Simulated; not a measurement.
# Mo2Sm2Ge2, PBE: a self-consistent calculation at fixed positions

Program: an electronic-structure code (development build), plane waves with its own PAW datasets. The cell is a known structure type with other elements put in, then strained and with its atoms displaced. It was generated, and needn't be a real material.

## Input

Lengths are in Å, energies in eV and positions fractional. Keys for the starting density, mixing and convergence are left out.

```yaml
crystal:
  lattice:
    - [4.016045, -0.023734, 0.02774]
    - [-0.023734, 4.09963, 0.010101]
    - [0.05275, 0.019208, 7.784547]
  atoms:
    - { symbol: Mo, position: [0.729507, 0.253539, 0.019757], spin: 2.0 }
    - { symbol: Mo, position: [0.258429, 0.75193, 0.996472], spin: 2.0 }
    - { symbol: Sm, position: [0.25402, 0.226175, 0.661305], spin: 5.0 }
    - { symbol: Sm, position: [0.733693, 0.786105, 0.325059], spin: 5.0 }
    - { symbol: Ge, position: [0.265108, 0.266303, 0.308962], spin: 0.0 }
    - { symbol: Ge, position: [0.791959, 0.761739, 0.68057], spin: 0.0 }
kpoints:
  mp_grid: { grid: [5, 5, 3], shift: [0.0, 0.0, 0.5] }
magnetization:
  spin_polarized: true
scf:
  occupations: { method: fermi_dirac }
hamiltonian:
  pseudopotentials: { kind: paw }
  xc: pbe
basis:
  ecutwfc: 420
```

## Result

- Free energy: -34989.9252 eV per cell, -5831.6542 eV per atom (its zero depends on the PAW datasets)
- Energy extrapolated to zero smearing: -34989.6355 eV per cell
- Valence electrons: 88
- k-points at the start of the run: 38
- Spin: collinear
- Total spin moment of the cell: about 11.7 μB

Electrons near each atom are the smooth valence density's integral over a sphere (radii in Å: Mo 1.40, Sm 1.40, Ge 1.40). The spheres may overlap, only waves up to 11 Å⁻¹ are summed, and the values aren't ionic charges. The spin moments are the program's own, from other spheres that don't overlap.

| Atom | Electrons | Spin moment, μB |
|---|---|---|
| Mo 1 | 12.41 | 0.06 |
| Mo 2 | 12.39 | 0.08 |
| Sm 3 | 13.92 | 5.34 |
| Sm 4 | 13.93 | 5.36 |
| Ge 5 | 13.06 | 0.01 |
| Ge 6 | 13.01 | 0.02 |

Long-wave Fourier components of the smooth valence density, as its integral over the cell times exp(-iG·r), in electrons:

| h k l | d, Å | Re | Im |
|---|---|---|---|
| 0 0 1 | 7.784 | 0.86 | -2.24 |
| 0 1 0 | 4.099 | 3.78 | -0.13 |
| 1 0 0 | 4.016 | -1.36 | -0.45 |
| 0 0 2 | 3.892 | -7.42 | -3.92 |
| 0 1 1 | 3.635 | -5.29 | 1.25 |
| 0 1 -1 | 3.620 | 1.52 | -0.77 |
| 1 0 1 | 3.589 | -2.09 | 4.48 |
| 1 0 -1 | 3.549 | -1.61 | -4.15 |
| 1 -1 0 | 2.886 | 20.3 | -1.29 |
| 1 1 0 | 2.852 | -20.0 | 5.29 |
| 0 1 2 | 2.830 | -3.82 | -0.78 |
| 0 1 -2 | 2.815 | 0.89 | 0.71 |
| 1 0 2 | 2.814 | -0.23 | -3.12 |
| 1 0 -2 | 2.776 | -3.08 | 2.34 |

This state isn't known to be the ground state. An open f shell has many self-consistent states, and a run often ends in a higher one.
